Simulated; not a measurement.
# TlBr2, a composed functional: a self-consistent calculation at fixed positions

Program: an electronic-structure code (development build), plane waves with its own PAW datasets. The cell is a known structure type with other elements put in, then strained and with its atoms displaced. It was generated, and needn't be a real material.

## Input

Lengths are in Å, energies in eV and positions fractional. Keys for the starting density, mixing and convergence are left out.

```yaml
crystal:
  lattice:
    - [4.2809, -0.003186, 0.014106]
    - [-2.14321, 3.728531, 0.014649]
    - [0.024306, -2.44471, 6.733445]
  atoms:
    - { symbol: Tl, position: [0.990751, 0.010457, 0.985334] }
    - { symbol: Br, position: [0.268627, 0.522435, 0.7642] }
    - { symbol: Br, position: [0.739975, 0.570573, 0.265929] }
kpoints:
  mp_grid: { grid: [3, 3, 2], shift: [0, 0, 0] }
magnetization:
  spin_polarized: false
scf:
  occupations: { method: fermi_dirac, width: 0.0555 }
hamiltonian:
  pseudopotentials: { kind: paw }
  xc:
    exchange: pbe
    correlation: pbe
    exx: { coeff: 0.438, omega: 0.112 }
basis:
  ecutwfc: 420
```

## Result

The hybrid ran on the mesh above. Its free energy and density were then corrected to a 5×5×3 mesh, by adding the change that a PBE run showed between the two meshes.

- Free energy: -17024.3721 eV per cell, -5674.7907 eV per atom (its zero depends on the PAW datasets)
- Valence electrons: 27
- k-points at the start of the run: 10
- Spin: not polarised

Electrons near each atom are the smooth valence density's integral over a sphere (radii in Å: Tl 1.40, Br 1.40). The spheres may overlap, only waves up to 11 Å⁻¹ are summed, and the values aren't ionic charges.

| Atom | Electrons |
|---|---|
| Tl 1 | 11.08 |
| Br 2 | 6.04 |
| Br 3 | 6.00 |

Long-wave Fourier components of the smooth valence density, as its integral over the cell times exp(-iG·r), in electrons:

| h k l | d, Å | Re | Im |
|---|---|---|---|
| 0 0 1 | 6.747 | 11.0 | 0.94 |
| 0 1 -1 | 3.658 | 6.97 | -1.09 |
| 1 0 0 | 3.656 | 7.49 | 0.50 |
| 1 -1 0 | 3.654 | 9.92 | 1.50 |
| 0 1 0 | 3.511 | 0.98 | 1.58 |
| 1 -1 1 | 3.487 | 0.83 | 0.51 |
| 1 0 -1 | 3.470 | 0.72 | -0.76 |
| 0 0 2 | 3.374 | 0.85 | 2.73 |
| 1 0 1 | 3.009 | 12.5 | 0.35 |
| 1 -1 -1 | 2.995 | 12.1 | 2.13 |
| 0 1 -2 | 2.984 | 12.2 | -2.29 |
| 0 1 1 | 2.758 | 6.93 | -0.09 |
| 1 -1 2 | 2.737 | 4.76 | 1.81 |
| 1 0 -2 | 2.719 | 6.49 | -0.73 |

This state isn't known to be the ground state.
